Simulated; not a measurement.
# IPEu2As, a composed functional: a self-consistent calculation at fixed positions

Program: an electronic-structure code (development build), plane waves with its own PAW datasets. The cell is a crystal's, with a point defect. It was generated, and needn't be a real material.

## Input

Lengths are in Å, energies in eV and positions fractional. Keys for the starting density, mixing and convergence are left out.

```yaml
crystal:
  lattice:
    - [2.289891, 3.952081, -0.000175]
    - [-2.34272, 3.982581, 0.065009]
    - [-0.095435, -2.579971, 8.182314]
  atoms:
    - { symbol: I, position: [0.028921, 0.996941, 0.018649] }
    - { symbol: P, position: [0.493871, 0.491128, 0.496148] }
    - { symbol: Eu, position: [0.240041, 0.219013, 0.689381] }
    - { symbol: Eu, position: [0.743944, 0.770442, 0.301942] }
    - { symbol: As, position: [0.753549, 0.520521, 0.948174] }
kpoints:
  mp_grid: { grid: [5, 5, 3], shift: [0.5, 0.0, 0.0] }
magnetization:
  spin_polarized: false
scf:
  occupations: { method: gaussian, width: 0.0516 }
  lower_state_search: "off"
hamiltonian:
  pseudopotentials: { kind: paw }
  xc: { exchange: { slater: 0.79, rpw86: 0.21 }, correlation: vwn5 }
basis:
  ecutwfc: 420
```

## Result

- Free energy: -30219.3024 eV per cell, -6043.8605 eV per atom (its zero depends on the PAW datasets)
- Energy extrapolated to zero smearing: -30219.1843 eV per cell
- Valence electrons: 71
- k-points at the start of the run: 38
- Spin: not polarised

Electrons near each atom are the smooth valence density's integral over a sphere (radii in Å: I 1.40, P 1.39, Eu 1.40, As 1.40). The spheres may overlap, only waves up to 11 Å⁻¹ are summed, and the values aren't ionic charges.

| Atom | Electrons |
|---|---|
| I 1 | 15.30 |
| P 2 | 4.36 |
| Eu 3 | 14.69 |
| Eu 4 | 14.71 |
| As 5 | 14.40 |

Long-wave Fourier components of the smooth valence density, as its integral over the cell times exp(-iG·r), in electrons:

| h k l | d, Å | Re | Im |
|---|---|---|---|
| 0 0 1 | 8.201 | 13.7 | 2.27 |
| 0 0 2 | 4.100 | 6.49 | 3.45 |
| 0 1 0 | 3.990 | 1.32 | 1.74 |
| 1 0 0 | 3.916 | 9.62 | 9.43 |
| 1 1 -1 | 3.906 | 8.06 | -11.0 |
| 1 0 -1 | 3.802 | -3.02 | 9.62 |
| 1 1 0 | 3.793 | -9.77 | -15.0 |
| 0 1 -1 | 3.787 | -18.4 | 6.78 |
| 0 1 1 | 3.417 | 21.4 | -1.98 |
| 1 0 1 | 3.316 | 29.0 | 8.76 |
| 1 1 -2 | 3.310 | 23.4 | -6.09 |
| 1 0 -2 | 3.117 | 27.6 | 8.56 |
| 1 1 1 | 3.112 | 19.8 | -12.2 |
| 0 1 -2 | 3.066 | 11.0 | 9.70 |

This state isn't known to be the ground state.
